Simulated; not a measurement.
# Rb4Mn2Na2O8, r2SCAN: a self-consistent calculation at fixed positions

Program: an electronic-structure code (development build), plane waves with its own PAW datasets. The cell is strained, with displaced atoms. It was generated, and needn't be a real material.

## Input

Lengths are in Å, energies in eV and positions fractional. Keys for the starting density, mixing and convergence are left out.

```yaml
crystal:
  lattice:
    - [5.563041, 0.115615, -0.032259]
    - [0.117069, 5.999561, -0.005155]
    - [-0.333377, -0.012872, 7.987332]
  atoms:
    - { symbol: Rb, position: [0.289253, 0.29543, 0.515014] }
    - { symbol: Rb, position: [0.700378, 0.751684, 0.50838] }
    - { symbol: Rb, position: [0.867554, 0.265445, 0.798124] }
    - { symbol: Rb, position: [0.159966, 0.757817, 0.161311] }
    - { symbol: Mn, position: [0.796547, 0.238825, 0.257866] }
    - { symbol: Mn, position: [0.210324, 0.7236, 0.736129] }
    - { symbol: Na, position: [0.376714, 0.257467, 0.044066] }
    - { symbol: Na, position: [0.620214, 0.730674, 0.949815] }
    - { symbol: O, position: [0.818064, 0.237017, 0.450681] }
    - { symbol: O, position: [0.204195, 0.728287, 0.516192] }
    - { symbol: O, position: [0.051473, 0.245868, 0.172004] }
    - { symbol: O, position: [0.942712, 0.729582, 0.830105] }
    - { symbol: O, position: [0.637673, 0.032346, 0.187024] }
    - { symbol: O, position: [0.378515, 0.51366, 0.827076] }
    - { symbol: O, position: [0.373765, 0.983622, 0.826591] }
    - { symbol: O, position: [0.634371, 0.460625, 0.205522] }
kpoints:
  mp_grid: { grid: [3, 3, 3], shift: [0.5, 0.5, 0.5] }
magnetization:
  spin_polarized: false
scf:
  occupations: { method: gaussian, width: 0.0359 }
  lower_state_search: "off"
hamiltonian:
  pseudopotentials: { kind: paw }
  xc: r2scan
basis:
  ecutwfc: 500
```

## Result

- Free energy: -28450.7701 eV per cell, -1778.1731 eV per atom (its zero depends on the PAW datasets)
- Energy extrapolated to zero smearing: -28450.7597 eV per cell
- Valence electrons: 132
- k-points at the start of the run: 14
- Spin: not polarised

Electrons near each atom are the smooth valence density's integral over a sphere (radii in Å: Rb 1.40, Mn 1.40, Na 1.40, O 0.95). The spheres may overlap, only waves up to 11 Å⁻¹ are summed, and the values aren't ionic charges.

| Atom | Electrons |
|---|---|
| Rb 1 | 7.53 |
| Rb 2 | 7.51 |
| Rb 3 | 7.48 |
| Rb 4 | 7.48 |
| Mn 5 | 18.83 |
| Mn 6 | 16.56 |
| Na 7 | 8.61 |
| Na 8 | 8.69 |
| O 9 | 5.88 |
| O 10 | 5.67 |
| O 11 | 5.80 |
| O 12 | 5.73 |
| O 13 | 5.75 |
| O 14 | 5.74 |
| O 15 | 5.56 |
| O 16 | 5.77 |

Long-wave Fourier components of the smooth valence density, as its integral over the cell times exp(-iG·r), in electrons:

| h k l | d, Å | Re | Im |
|---|---|---|---|
| 0 0 1 | 7.985 | 8.62 | 0.50 |
| 0 1 0 | 5.996 | -5.64 | -1.28 |
| 1 0 0 | 5.554 | -1.00 | -0.81 |
| 0 1 -1 | 4.798 | 34.0 | 4.94 |
| 0 1 1 | 4.792 | -31.4 | -4.79 |
| 1 0 -1 | 4.664 | -34.9 | -0.61 |
| 1 0 1 | 4.461 | 15.9 | -1.82 |
| 1 1 0 | 4.159 | 19.8 | 2.39 |
| 1 -1 0 | 3.995 | -18.7 | 5.64 |
| 0 0 2 | 3.993 | -17.4 | 0.42 |
| 1 1 -1 | 3.745 | -2.63 | 3.28 |
| 1 1 1 | 3.634 | -12.6 | -6.23 |
| 1 -1 -1 | 3.621 | 3.71 | -5.61 |
| 1 -1 1 | 3.526 | 11.8 | -3.16 |

This state isn't known to be the ground state.
